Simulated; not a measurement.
# BiO6Ba2Nb, r2SCAN: a self-consistent calculation at fixed positions

Program: an electronic-structure code (development build), plane waves with its own PAW datasets. The cell is a known structure type with other elements put in, at an estimated volume. It was generated, and needn't be a real material.

## Input

Lengths are in Å, energies in eV and positions fractional. Keys for the starting density, mixing and convergence are left out.

```yaml
crystal:
  lattice:
    - [0.0, 4.288257, 4.288257]
    - [4.288257, 0.0, 4.288257]
    - [4.288257, 4.288257, 0.0]
  atoms:
    - { symbol: Bi, position: [0.0, 0.0, 0.0] }
    - { symbol: O, position: [0.7335, 0.2665, 0.2665] }
    - { symbol: O, position: [0.2665, 0.7335, 0.2665] }
    - { symbol: O, position: [0.2665, 0.7335, 0.7335] }
    - { symbol: O, position: [0.7335, 0.2665, 0.7335] }
    - { symbol: O, position: [0.2665, 0.2665, 0.7335] }
    - { symbol: O, position: [0.7335, 0.7335, 0.2665] }
    - { symbol: Ba, position: [0.25, 0.25, 0.25] }
    - { symbol: Ba, position: [0.75, 0.75, 0.75] }
    - { symbol: Nb, position: [0.5, 0.5, 0.5] }
kpoints:
  mp_grid: { grid: [4, 4, 4], shift: [0.0, 0.0, 0.0] }
magnetization:
  spin_polarized: false
scf:
  occupations: { method: cold, width: 0.05 }
  lower_state_search: "off"
hamiltonian:
  pseudopotentials: { kind: paw }
  xc: r2scan
basis:
  ecutwfc: 500
```

## Result

- Free energy: -32326.2475 eV per cell, -3232.6248 eV per atom (its zero depends on the PAW datasets)
- Energy extrapolated to zero smearing: -32326.2475 eV per cell
- Valence electrons: 84
- k-points at the start of the run: 8
- Spin: not polarised

Electrons near each atom are the smooth valence density's integral over a sphere (radii in Å: Bi 1.40, O 0.95, Ba 1.40, Nb 1.40). The spheres may overlap, only waves up to 11 Å⁻¹ are summed, and the values aren't ionic charges.

| Atom | Electrons |
|---|---|
| Bi 1 | 12.79 |
| O 2 | 5.73 |
| O 3 | 5.73 |
| O 4 | 5.73 |
| O 5 | 5.73 |
| O 6 | 5.73 |
| O 7 | 5.73 |
| Ba 8 | 7.31 |
| Ba 9 | 7.31 |
| Nb 10 | 11.89 |

Long-wave Fourier components of the smooth valence density, as the integral over the cell of the density times exp(-iG·r), in electrons:

| h k l | d, Å | Re | Im |
|---|---|---|---|
| 0 0 1 | 4.952 | -1.79 | 0.00 |
| 0 1 0 | 4.952 | -1.79 | 0.00 |
| 1 0 0 | 4.952 | -1.79 | 0.00 |
| 1 1 1 | 4.952 | -1.79 | 0.00 |
| 0 1 1 | 4.288 | 19.1 | 0.00 |
| 1 0 1 | 4.288 | 19.1 | 0.00 |
| 1 1 0 | 4.288 | 19.1 | 0.00 |
| 0 1 -1 | 3.032 | 12.7 | 0.00 |
| 1 0 -1 | 3.032 | 12.7 | 0.00 |
| 1 1 2 | 3.032 | 12.7 | 0.00 |
| 1 2 1 | 3.032 | 12.7 | 0.00 |
| 1 -1 0 | 3.032 | 12.7 | 0.00 |
| 2 1 1 | 3.032 | 12.7 | 0.00 |
| 1 1 -1 | 2.586 | 1.97 | 0.00 |

This state isn't known to be the ground state.
